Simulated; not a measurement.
# Fe4C4O12, PBE: a self-consistent calculation at fixed positions

Program: an electronic-structure code (development build), plane waves with its own PAW datasets. The cell matches entry 9015324 of the Crystallography Open Database, at 0.965 times its volume per atom.

## Input

Lengths are in Å, energies in eV and positions fractional. Keys for the starting density, mixing and convergence are left out.

```yaml
crystal:
  lattice:
    - [2.30450002, 1.33050289, 4.99637741]
    - [-2.30450002, 1.33050289, 4.99637741]
    - [0.0, -5.32201156, 9.99275481]
  atoms:
    - { symbol: Fe, position: [0.0, 0.0, 0.0] }
    - { symbol: Fe, position: [0.0, 0.0, 0.5] }
    - { symbol: Fe, position: [0.5, 0.5, 0.25] }
    - { symbol: Fe, position: [0.5, 0.5, 0.75] }
    - { symbol: C, position: [0.25, 0.25, 0.125] }
    - { symbol: C, position: [0.25, 0.25, 0.625] }
    - { symbol: C, position: [0.75, 0.75, 0.375] }
    - { symbol: C, position: [0.75, 0.75, 0.875] }
    - { symbol: O, position: [0.523, 0.977, 0.125] }
    - { symbol: O, position: [0.523, 0.977, 0.625] }
    - { symbol: O, position: [0.25, 0.523, 0.4885] }
    - { symbol: O, position: [0.25, 0.523, 0.9885] }
    - { symbol: O, position: [0.977, 0.25, 0.2615] }
    - { symbol: O, position: [0.977, 0.25, 0.7615] }
    - { symbol: O, position: [0.477, 0.023, 0.375] }
    - { symbol: O, position: [0.477, 0.023, 0.875] }
    - { symbol: O, position: [0.75, 0.477, 0.0115] }
    - { symbol: O, position: [0.75, 0.477, 0.5115] }
    - { symbol: O, position: [0.023, 0.75, 0.2385] }
    - { symbol: O, position: [0.023, 0.75, 0.7385] }
kpoints:
  mp_grid: { grid: [5, 5, 3], shift: [0.5, 0.5, 0.0] }
magnetization:
  spin_polarized: true
scf:
  occupations: { method: fermi_dirac }
hamiltonian:
  pseudopotentials: { kind: paw }
  xc: pbe
basis:
  ecutwfc: 420
```

## Result

- Free energy: -25728.0235 eV per cell, -1286.4012 eV per atom (its zero depends on the PAW datasets)
- Energy extrapolated to zero smearing: -25727.7737 eV per cell
- Valence electrons: 152
- k-points at the start of the run: 38 (the crystal's symmetry wasn't imposed)
- Spin: collinear
- Total spin moment of the cell: about 0.0 μB

Electrons near each atom are the smooth valence density's integral over a sphere (radii in Å: Fe 1.40, C 1.06, O 0.95). The spheres may overlap, only waves up to 11 Å⁻¹ are summed, and the values aren't ionic charges. The spin moments are the program's own, from other spheres that don't overlap.

| Atom | Electrons | Spin moment, μB |
|---|---|---|
| Fe 1 | 15.46 | 3.31 |
| Fe 2 | 15.46 | 3.31 |
| Fe 3 | 15.46 | -3.31 |
| Fe 4 | 15.46 | -3.31 |
| C 5 | 6.32 | 0.00 |
| C 6 | 6.32 | 0.00 |
| C 7 | 6.32 | 0.00 |
| C 8 | 6.32 | 0.00 |
| O 9 | 6.05 | 0.00 |
| O 10 | 6.05 | 0.00 |
| O 11 | 6.05 | 0.00 |
| O 12 | 6.05 | 0.00 |
| O 13 | 6.05 | 0.00 |
| O 14 | 6.05 | 0.00 |
| O 15 | 6.05 | 0.00 |
| O 16 | 6.05 | 0.00 |
| O 17 | 6.05 | 0.00 |
| O 18 | 6.05 | 0.00 |
| O 19 | 6.05 | 0.00 |
| O 20 | 6.05 | 0.00 |

Long-wave Fourier components of the smooth valence density, as its integral over the cell times exp(-iG·r), in electrons:

| h k l | d, Å | Re | Im |
|---|---|---|---|
| 1 0 0 | 3.857 | -0.03 | 0.00 |
| 0 1 0 | 3.857 | 0.03 | 0.00 |
| 1 0 2 | 3.523 | 25.7 | 0.00 |
| 0 1 2 | 3.523 | 25.7 | 0.00 |
| 1 1 0 | 3.523 | 25.8 | 0.00 |
| 2 1 2 | 2.732 | 62.1 | 0.00 |
| 1 2 2 | 2.732 | 62.1 | 0.00 |
| 1 1 4 | 2.732 | 62.0 | 0.00 |
| 2 2 4 | 2.498 | -12.7 | 0.00 |
| 2 1 4 | 2.397 | -0.02 | 0.00 |
| 1 2 4 | 2.397 | 0.02 | 0.00 |
| 1 -1 0 | 2.304 | 25.6 | 0.00 |
| 0 1 -2 | 2.304 | 25.8 | 0.00 |
| 1 0 -2 | 2.304 | 25.8 | 0.00 |

This state isn't known to be the ground state.
